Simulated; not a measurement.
# NdNi5, PBE +U: a self-consistent calculation at fixed positions

Program: an electronic-structure code (development build), plane waves with its own PAW datasets. The cell matches entry 2311048 of the Crystallography Open Database, at 0.986 times its volume per atom.

## Input

Lengths are in Å, energies in eV and positions fractional. Keys for the starting density, mixing and convergence are left out.

```yaml
crystal:
  lattice:
    - [4.92404848, 0.0, 0.0]
    - [-2.46202424, 4.2643474, 0.0]
    - [0.0, 0.0, 3.95774875]
  atoms:
    - { symbol: Nd, position: [0.0, 0.0, 0.0], spin: 3.0 }
    - { symbol: Ni, position: [0.3333, 0.6667, 0.0], spin: -2.0 }
    - { symbol: Ni, position: [0.6666, 0.3333, 0.0], spin: 2.0 }
    - { symbol: Ni, position: [0.5, 0.0, 0.5], spin: -2.0 }
    - { symbol: Ni, position: [0.5, 0.5, 0.5], spin: 2.0 }
    - { symbol: Ni, position: [0.0, 0.5, 0.5], spin: -2.0 }
kpoints:
  mp_grid: { grid: [4, 4, 5], shift: [0.0, 0.0, 0.0] }
magnetization:
  spin_polarized: true
scf:
  occupations: { method: fermi_dirac }
hamiltonian:
  pseudopotentials: { kind: paw }
  xc: pbe
  hubbard: { projectors: atomic, sites: [{ species: Ni, l: d, u_eff: 6.13 }] }
basis:
  ecutwfc: 420
```

## Result

- Free energy: -36520.1366 eV per cell, -6086.6894 eV per atom (its zero depends on the PAW datasets)
- Energy extrapolated to zero smearing: -36520.0747 eV per cell
- Valence electrons: 104
- k-points at the start of the run: 42 (the crystal's symmetry wasn't imposed)
- Spin: collinear
- Total spin moment of the cell: about 1.2 μB

Electrons near each atom are the smooth valence density's integral over a sphere (radii in Å: Nd 1.40, Ni 1.38). The spheres may overlap, only waves up to 11 Å⁻¹ are summed, and the values aren't ionic charges. The spin moments are the program's own, from other spheres that don't overlap.

| Atom | Electrons | Spin moment, μB |
|---|---|---|
| Nd 1 | 11.55 | 3.12 |
| Ni 2 | 18.02 | -0.10 |
| Ni 3 | 18.02 | -0.10 |
| Ni 4 | 17.81 | -0.95 |
| Ni 5 | 18.00 | -0.09 |
| Ni 6 | 17.83 | -0.92 |

Long-wave Fourier components of the smooth valence density, as its integral over the cell times exp(-iG·r), in electrons:

| h k l | d, Å | Re | Im |
|---|---|---|---|
| 1 0 0 | 4.264 | -22.0 | 0.00 |
| 1 -1 0 | 4.264 | -21.8 | 0.00 |
| 0 1 0 | 4.264 | -22.0 | 0.00 |
| 0 0 1 | 3.958 | -6.26 | 0.00 |
| 1 0 1 | 2.901 | 6.25 | 0.00 |
| 1 0 -1 | 2.901 | 6.29 | 0.00 |
| 1 -1 1 | 2.901 | 6.07 | 0.00 |
| 1 -1 -1 | 2.901 | 6.03 | 0.00 |
| 0 1 1 | 2.901 | 6.26 | 0.00 |
| 0 1 -1 | 2.901 | 6.27 | 0.00 |
| 2 -1 0 | 2.462 | 17.0 | 0.02 |
| 1 1 0 | 2.462 | 17.3 | 0.01 |
| 1 -2 0 | 2.462 | 17.1 | 0.01 |
| 2 0 0 | 2.132 | 25.7 | -0.01 |

A later search on this cell and these settings reached a state 6.6 meV per atom lower, so the state above isn't the ground state. An open f shell has many self-consistent states, and a run often ends in a higher one.
